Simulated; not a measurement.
# CaMnC2O6, PBE with on-site exact exchange: a self-consistent calculation at fixed positions

Program: an electronic-structure code (development build), plane waves with its own PAW datasets. The cell is a known structure type with other elements put in, at an estimated volume. It was generated, and needn't be a real material.

## Input

Lengths are in Å, energies in eV and positions fractional. Keys for the starting density, mixing and convergence are left out.

```yaml
crystal:
  lattice:
    - [2.41175754, 4.17728561, 0.0]
    - [-2.41175754, 4.17728561, 0.0]
    - [0.0, -2.78485371, 5.38549811]
  atoms:
    - { symbol: Ca, position: [0.0, 0.0, 0.0] }
    - { symbol: Mn, position: [0.5, 0.5, 0.5] }
    - { symbol: C, position: [0.24305, 0.24305, 0.72915] }
    - { symbol: C, position: [0.75695, 0.75695, 0.27085] }
    - { symbol: O, position: [0.48975, 0.96165, 0.73245] }
    - { symbol: O, position: [0.28105, 0.48975, 0.73245] }
    - { symbol: O, position: [0.96165, 0.28105, 0.73245] }
    - { symbol: O, position: [0.51025, 0.03835, 0.26755] }
    - { symbol: O, position: [0.71895, 0.51025, 0.26755] }
    - { symbol: O, position: [0.03835, 0.71895, 0.26755] }
kpoints:
  mp_grid: { grid: [5, 5, 4], shift: [0.5, 0.5, 0.0] }
magnetization:
  spin_polarized: true
scf:
  occupations: { method: fermi_dirac, width: 0.0416 }
hamiltonian:
  pseudopotentials: { kind: paw }
  xc: pbe
  hubbard:
    projectors: all-electron-ortho-atomic
    sites: [{ species: Mn, l: d, exx: { coeff: 0.24 } }]
basis:
  ecutwfc: 420
```

## Result

- Free energy: -9620.5139 eV per cell, -962.0514 eV per atom (its zero depends on the PAW datasets)
- Energy extrapolated to zero smearing: -9620.5139 eV per cell
- Valence electrons: 69
- k-points at the start of the run: 51
- Spin: collinear
- Total spin moment of the cell: about 5.0 μB

Electrons near each atom are the smooth valence density's integral over a sphere (radii in Å: Ca 1.40, Mn 1.40, C 1.06, O 0.95). The spheres may overlap, only waves up to 11 Å⁻¹ are summed, and the values aren't ionic charges. The spin moments are the program's own, from other spheres that don't overlap.

| Atom | Electrons | Spin moment, μB |
|---|---|---|
| Ca 1 | 8.48 | 0.00 |
| Mn 2 | 14.37 | 4.16 |
| C 3 | 6.01 | 0.01 |
| C 4 | 6.01 | 0.01 |
| O 5 | 6.01 | 0.02 |
| O 6 | 6.01 | 0.02 |
| O 7 | 6.01 | 0.02 |
| O 8 | 6.01 | 0.02 |
| O 9 | 6.01 | 0.02 |
| O 10 | 6.01 | 0.02 |

Eigenvalues of the Hubbard occupation matrices (spin up; spin down):

- Mn 2 3d: 0.98 0.98 0.99 1.00 1.00; 0.02 0.02 0.03 0.09 0.09

Long-wave Fourier components of the smooth valence density, as its integral over the cell times exp(-iG·r), in electrons:

| h k l | d, Å | Re | Im |
|---|---|---|---|
| 0 0 1 | 5.386 | -9.55 | 0.00 |
| 0 1 0 | 4.044 | -7.01 | 0.00 |
| 1 0 0 | 4.044 | -7.01 | 0.00 |
| 1 1 -1 | 4.044 | -7.01 | 0.00 |
| 0 1 -1 | 3.711 | 5.39 | 0.00 |
| 1 0 -1 | 3.711 | 5.39 | 0.00 |
| 1 1 0 | 3.711 | 5.39 | 0.00 |
| 0 1 1 | 2.904 | 26.6 | 0.00 |
| 1 0 1 | 2.904 | 26.6 | 0.00 |
| 1 1 -2 | 2.904 | 26.6 | 0.00 |
| 0 0 2 | 2.693 | -13.2 | 0.00 |
| 0 1 -2 | 2.556 | -0.66 | 0.00 |
| 1 0 -2 | 2.556 | -0.66 | 0.00 |
| 1 1 1 | 2.556 | -0.66 | 0.00 |

This state isn't known to be the ground state.
